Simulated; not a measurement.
# O6La2Co, r2SCAN: a self-consistent calculation at fixed positions

Program: an electronic-structure code (development build), plane waves with its own PAW datasets. The cell is a crystal's, with a point defect. It was generated, and needn't be a real material.

## Input

Lengths are in Å, energies in eV and positions fractional. Keys for the starting density, mixing and convergence are left out.

```yaml
crystal:
  lattice:
    - [2.57368, 2.692025, 3.724992]
    - [2.546259, -2.664412, 3.724096]
    - [5.298423, 0.027065, -0.02773]
  atoms:
    - { symbol: O, position: [0.664988, 0.298111, 0.282075] }
    - { symbol: O, position: [0.369942, 0.604729, 0.731382] }
    - { symbol: La, position: [0.250548, 0.771709, 0.240231] }
    - { symbol: La, position: [0.767606, 0.207967, 0.753674] }
    - { symbol: O, position: [0.230727, 0.193339, 0.801034] }
    - { symbol: O, position: [0.776478, 0.719673, 0.715306] }
    - { symbol: O, position: [0.673183, 0.821337, 0.241136] }
    - { symbol: O, position: [0.166357, 0.28442, 0.294729] }
    - { symbol: Co, position: [0.990721, 0.481639, 0.027469] }
kpoints:
  mp_grid: { grid: [4, 4, 4], shift: [0.0, 0.5, 0.5] }
magnetization:
  spin_polarized: false
scf:
  occupations: { method: fermi_dirac }
  lower_state_search: "off"
hamiltonian:
  pseudopotentials: { kind: paw }
  xc: r2scan
basis:
  ecutwfc: 500
```

## Result

- Free energy: -21074.4461 eV per cell, -2341.6051 eV per atom (its zero depends on the PAW datasets)
- Energy extrapolated to zero smearing: -21074.2801 eV per cell
- Valence electrons: 75
- k-points at the start of the run: 32
- Spin: not polarised

Electrons near each atom are the smooth valence density's integral over a sphere (radii in Å: O 0.95, La 1.40, Co 1.39). The spheres may overlap, only waves up to 11 Å⁻¹ are summed, and the values aren't ionic charges.

| Atom | Electrons |
|---|---|
| O 1 | 5.57 |
| O 2 | 5.62 |
| La 3 | 8.26 |
| La 4 | 8.40 |
| O 5 | 5.61 |
| O 6 | 5.57 |
| O 7 | 5.56 |
| O 8 | 5.73 |
| Co 9 | 17.86 |

Long-wave Fourier components of the smooth valence density, as its integral over the cell times exp(-iG·r), in electrons:

| h k l | d, Å | Re | Im |
|---|---|---|---|
| 0 0 1 | 4.382 | 12.3 | -2.49 |
| 1 0 0 | 4.355 | 10.3 | 1.65 |
| 0 1 0 | 4.353 | -15.3 | -3.48 |
| 1 1 1 | 4.263 | -15.3 | -0.10 |
| 1 0 1 | 3.785 | 10.6 | -2.37 |
| 0 1 1 | 3.747 | -9.03 | -1.52 |
| 1 1 0 | 3.738 | -11.9 | -4.45 |
| 0 1 -1 | 2.687 | -9.13 | -1.53 |
| 1 -1 0 | 2.678 | -6.92 | 6.21 |
| 1 0 -1 | 2.674 | 11.3 | 0.55 |
| 1 1 2 | 2.648 | -9.91 | 1.57 |
| 2 1 1 | 2.633 | -10.5 | -1.06 |
| 1 2 1 | 2.619 | 12.3 | -0.46 |
| 1 -1 1 | 2.294 | -10.3 | 6.71 |

This state isn't known to be the ground state.
